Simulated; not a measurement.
# Lu2, PBE: a self-consistent calculation at fixed positions

Program: an electronic-structure code (development build), plane waves with its own PAW datasets. The cell is a known structure type with other elements put in, then strained and with its atoms displaced. It was generated, and needn't be a real material.

## Input

Lengths are in Å, energies in eV and positions fractional. Keys for the starting density, mixing and convergence are left out.

```yaml
crystal:
  lattice:
    - [3.478545, -0.008466, -0.00306]
    - [-1.746605, 3.017076, -0.003094]
    - [-0.004866, -0.008492, 5.520491]
  atoms:
    - { symbol: Lu, position: [0.344898, 0.653672, 0.257768] }
    - { symbol: Lu, position: [0.66372, 0.341512, 0.757555] }
kpoints:
  mp_grid: { grid: [6, 6, 3], shift: [0.0, 0.5, 0.0] }
magnetization:
  spin_polarized: false
scf:
  occupations: { method: fermi_dirac }
  lower_state_search: "off"
hamiltonian:
  pseudopotentials: { kind: paw }
  xc: pbe
basis:
  ecutwfc: 420
```

## Result

- Free energy: -29464.8751 eV per cell, -14732.4376 eV per atom (its zero depends on the PAW datasets)
- Energy extrapolated to zero smearing: -29464.8122 eV per cell
- Valence electrons: 50
- k-points at the start of the run: 54
- Spin: not polarised

Electrons near each atom are the smooth valence density's integral over a sphere (radii in Å: Lu 1.40). The spheres may overlap, only waves up to 11 Å⁻¹ are summed, and the values aren't ionic charges.

| Atom | Electrons |
|---|---|
| Lu 1 | 22.85 |
| Lu 2 | 22.85 |

Long-wave Fourier components of the smooth valence density, as its integral over the cell times exp(-iG·r), in electrons:

| h k l | d, Å | Re | Im |
|---|---|---|---|
| 0 0 1 | 5.521 | -0.03 | 0.00 |
| 1 -1 0 | 3.019 | -13.7 | 0.58 |
| 0 1 0 | 3.013 | -19.1 | -0.29 |
| 1 0 0 | 3.006 | -18.5 | 0.50 |
| 0 0 2 | 2.760 | -32.4 | 3.13 |
| 1 -1 1 | 2.649 | 28.9 | -2.62 |
| 1 -1 -1 | 2.649 | -29.0 | -0.17 |
| 0 1 -1 | 2.648 | -26.2 | -1.66 |
| 1 0 -1 | 2.644 | 26.6 | 0.56 |
| 0 1 1 | 2.641 | 26.3 | -0.87 |
| 1 0 1 | 2.637 | -26.5 | 2.00 |
| 0 1 -2 | 2.038 | 14.3 | 1.60 |
| 1 -1 2 | 2.037 | 10.2 | -1.42 |
| 1 -1 -2 | 2.037 | 10.3 | 0.56 |

This state isn't known to be the ground state.
